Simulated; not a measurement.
# B2YIr3, PBE: a self-consistent calculation at fixed positions

Program: an electronic-structure code (development build), plane waves with its own PAW datasets. The cell matches entry 1510727 of the Crystallography Open Database, at 0.985 times its volume per atom.

## Input

Lengths are in Å, energies in eV and positions fractional. Keys for the starting density, mixing and convergence are left out.

```yaml
crystal:
  lattice:
    - [2.701879, 4.67457, 0.0]
    - [2.701879, -4.67457, 0.0]
    - [0.020443, 0.0, -3.082819]
  atoms:
    - { symbol: B, position: [0.332, 0.668, 0.0] }
    - { symbol: B, position: [0.668, 0.332, 0.0] }
    - { symbol: "Y", position: [0.0, 0.0, 0.0] }
    - { symbol: Ir, position: [0.5, 0.0, 0.5] }
    - { symbol: Ir, position: [0.0, 0.5, 0.5] }
    - { symbol: Ir, position: [0.5, 0.5, 0.5] }
kpoints:
  mp_grid: { grid: [4, 4, 6], shift: [0.5, 0.5, 0.0] }
magnetization:
  spin_polarized: false
scf:
  occupations: { method: fermi_dirac }
  lower_state_search: "off"
hamiltonian:
  pseudopotentials: { kind: paw }
  xc: pbe
basis:
  ecutwfc: 420
```

## Result

- Free energy: -39970.3797 eV per cell, -6661.7300 eV per atom (its zero depends on the PAW datasets)
- Energy extrapolated to zero smearing: -39970.3418 eV per cell
- Valence electrons: 68
- k-points at the start of the run: 32
- Spin: not polarised

Electrons near each atom are the smooth valence density's integral over a sphere (radii in Å: B 1.15, Y 1.40, Ir 1.40). The spheres may overlap, only waves up to 11 Å⁻¹ are summed, and the values aren't ionic charges.

| Atom | Electrons |
|---|---|
| B 1 | 3.28 |
| B 2 | 3.28 |
| Y 3 | 8.99 |
| Ir 4 | 16.44 |
| Ir 5 | 16.44 |
| Ir 6 | 16.41 |

Long-wave Fourier components of the smooth valence density, as its integral over the cell times exp(-iG·r), in electrons:

| h k l | d, Å | Re | Im |
|---|---|---|---|
| 0 1 0 | 4.678 | -7.81 | 0.00 |
| 1 0 0 | 4.678 | -7.81 | 0.00 |
| 1 -1 0 | 4.675 | -7.90 | 0.00 |
| 0 0 1 | 3.083 | -22.3 | 0.00 |
| 1 1 0 | 2.702 | -2.23 | 0.00 |
| 1 -2 0 | 2.700 | -2.24 | 0.00 |
| 2 -1 0 | 2.700 | -2.24 | 0.00 |
| 0 1 1 | 2.581 | 11.7 | 0.00 |
| 1 0 1 | 2.581 | 11.7 | 0.00 |
| 1 -1 1 | 2.574 | 11.6 | 0.00 |
| 1 -1 -1 | 2.574 | 11.6 | 0.00 |
| 0 1 -1 | 2.567 | 11.6 | 0.00 |
| 1 0 -1 | 2.567 | 11.6 | 0.00 |
| 0 2 0 | 2.339 | 24.8 | 0.00 |

This state isn't known to be the ground state.
